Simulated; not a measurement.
# Co2Nb2O8, LDA: a self-consistent calculation at fixed positions

Program: an electronic-structure code (development build), plane waves with its own PAW datasets. The cell is disordered. It was generated, and needn't be a real material.

## Input

Lengths are in Å, energies in eV and positions fractional. Keys for the starting density, mixing and convergence are left out.

```yaml
crystal:
  lattice:
    - [5.112652, 0.792683, -1.062687]
    - [0.148767, 5.366088, -0.720515]
    - [0.261145, -0.871691, 5.352275]
  atoms:
    - { symbol: Co, position: [0.651619, 0.516233, 0.695047] }
    - { symbol: Co, position: [0.417475, 0.66451, 0.122983] }
    - { symbol: Nb, position: [0.212849, 0.17419, 0.029452] }
    - { symbol: Nb, position: [0.865555, 0.971381, 0.476937] }
    - { symbol: O, position: [0.245589, 0.735616, 0.707142] }
    - { symbol: O, position: [0.068914, 0.55569, 0.838675] }
    - { symbol: O, position: [0.851216, 0.551086, 0.130567] }
    - { symbol: O, position: [0.630304, 0.321984, 0.267421] }
    - { symbol: O, position: [0.874158, 0.881361, 0.939502] }
    - { symbol: O, position: [0.309003, 0.191712, 0.502837] }
    - { symbol: O, position: [0.027327, 0.478123, 0.46037] }
    - { symbol: O, position: [0.448139, 0.866366, 0.549131] }
kpoints:
  mp_grid: { grid: [4, 4, 4], shift: [0.0, 0.0, 0.5] }
magnetization:
  spin_polarized: false
scf:
  occupations: { method: gaussian, width: 0.0222 }
  lower_state_search: "off"
hamiltonian:
  pseudopotentials: { kind: paw }
  xc: lda
basis:
  ecutwfc: 420
```

## Result

- Free energy: -23424.5875 eV per cell, -1952.0490 eV per atom (its zero depends on the PAW datasets)
- Energy extrapolated to zero smearing: -23424.5846 eV per cell
- Valence electrons: 108
- k-points at the start of the run: 32
- Spin: not polarised

Electrons near each atom are the smooth valence density's integral over a sphere (radii in Å: Co 1.39, Nb 1.40, O 0.95). The spheres may overlap, only waves up to 11 Å⁻¹ are summed, and the values aren't ionic charges.

| Atom | Electrons |
|---|---|
| Co 1 | 16.18 |
| Co 2 | 16.26 |
| Nb 3 | 10.70 |
| Nb 4 | 10.66 |
| O 5 | 5.39 |
| O 6 | 5.37 |
| O 7 | 5.36 |
| O 8 | 5.39 |
| O 9 | 5.34 |
| O 10 | 5.32 |
| O 11 | 5.32 |
| O 12 | 5.39 |

Long-wave Fourier components of the smooth valence density, as its integral over the cell times exp(-iG·r), in electrons:

| h k l | d, Å | Re | Im |
|---|---|---|---|
| 0 0 1 | 5.157 | -0.53 | 3.15 |
| 1 0 0 | 5.132 | -6.45 | -0.47 |
| 0 1 0 | 5.118 | -17.2 | 13.2 |
| 0 1 -1 | 4.231 | -0.89 | 10.5 |
| 1 1 0 | 3.955 | 7.58 | -14.1 |
| 1 0 -1 | 3.889 | 4.05 | -13.7 |
| 1 1 -1 | 3.723 | -0.75 | -3.85 |
| 1 0 1 | 3.429 | -3.92 | -5.64 |
| 1 -1 0 | 3.364 | 9.32 | -1.19 |
| 0 1 1 | 3.233 | -11.2 | 1.03 |
| 1 -1 1 | 2.942 | 14.7 | 6.29 |
| 1 1 1 | 2.764 | 4.36 | -3.57 |
| 1 -1 -1 | 2.708 | -4.76 | 2.17 |
| 0 1 -2 | 2.593 | 10.9 | -17.2 |

This state isn't known to be the ground state.
